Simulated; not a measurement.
# KNa3HgP2, r2SCAN: a self-consistent calculation at fixed positions

Program: an electronic-structure code (development build), plane waves with its own PAW datasets. The cell is a crystal's, with a point defect. It was generated, and needn't be a real material.

## Input

Lengths are in Å, energies in eV and positions fractional. Keys for the starting density, mixing and convergence are left out.

```yaml
crystal:
  lattice:
    - [5.11083, 0.025801, -0.271705]
    - [-2.53307, 4.437287, 0.202135]
    - [-0.475099, -2.837155, 8.675882]
  atoms:
    - { symbol: K, position: [0.230755, 0.431777, 0.644986] }
    - { symbol: Na, position: [0.789571, 0.566354, 0.379922] }
    - { symbol: Hg, position: [0.978812, 0.972184, 0.005631] }
    - { symbol: P, position: [0.077666, 0.206171, 0.280916] }
    - { symbol: P, position: [0.928249, 0.807399, 0.725328] }
    - { symbol: Na, position: [0.409041, 0.823034, 0.208436] }
    - { symbol: Na, position: [0.580508, 0.187334, 0.805801] }
kpoints:
  mp_grid: { grid: [4, 4, 2], shift: [0.0, 0.5, 0.0] }
magnetization:
  spin_polarized: false
scf:
  occupations: { method: fermi_dirac }
  lower_state_search: "off"
hamiltonian:
  pseudopotentials: { kind: paw }
  xc: r2scan
total_charge: -1
basis:
  ecutwfc: 500
```

## Result

- Free energy: -21351.8095 eV per cell, -3050.2585 eV per atom (its zero depends on the PAW datasets)
- Energy extrapolated to zero smearing: -21351.7713 eV per cell
- Valence electrons: 67
- k-points at the start of the run: 16
- Spin: not polarised

Electrons near each atom are the smooth valence density's integral over a sphere (radii in Å: K 1.40, Na 1.40, Hg 1.40, P 1.39). The spheres may overlap, only waves up to 11 Å⁻¹ are summed, and the values aren't ionic charges.

| Atom | Electrons |
|---|---|
| K 1 | 7.94 |
| Na 2 | 8.26 |
| Hg 3 | 18.73 |
| P 4 | 4.46 |
| P 5 | 4.51 |
| Na 6 | 8.27 |
| Na 7 | 8.29 |

Long-wave Fourier components of the smooth valence density, as its integral over the cell times exp(-iG·r), in electrons:

| h k l | d, Å | Re | Im |
|---|---|---|---|
| 0 0 1 | 8.680 | 11.1 | -0.20 |
| 1 -1 0 | 4.410 | 11.4 | -2.54 |
| 0 1 -1 | 4.363 | 14.4 | 2.46 |
| 0 0 2 | 4.340 | -3.90 | 1.39 |
| 1 0 0 | 4.323 | 11.1 | 2.37 |
| 1 0 -1 | 4.306 | 8.89 | 2.18 |
| 0 1 0 | 4.250 | 10.8 | 2.81 |
| 1 -1 1 | 4.035 | 11.2 | 1.23 |
| 1 -1 -1 | 3.837 | 6.13 | -0.55 |
| 0 1 -2 | 3.622 | 4.53 | 4.89 |
| 1 0 1 | 3.544 | 7.95 | -0.48 |
| 1 0 -2 | 3.516 | 34.9 | 5.23 |
| 0 1 1 | 3.435 | 34.3 | 0.88 |
| 1 -1 2 | 3.195 | 34.2 | -3.83 |

This state isn't known to be the ground state.
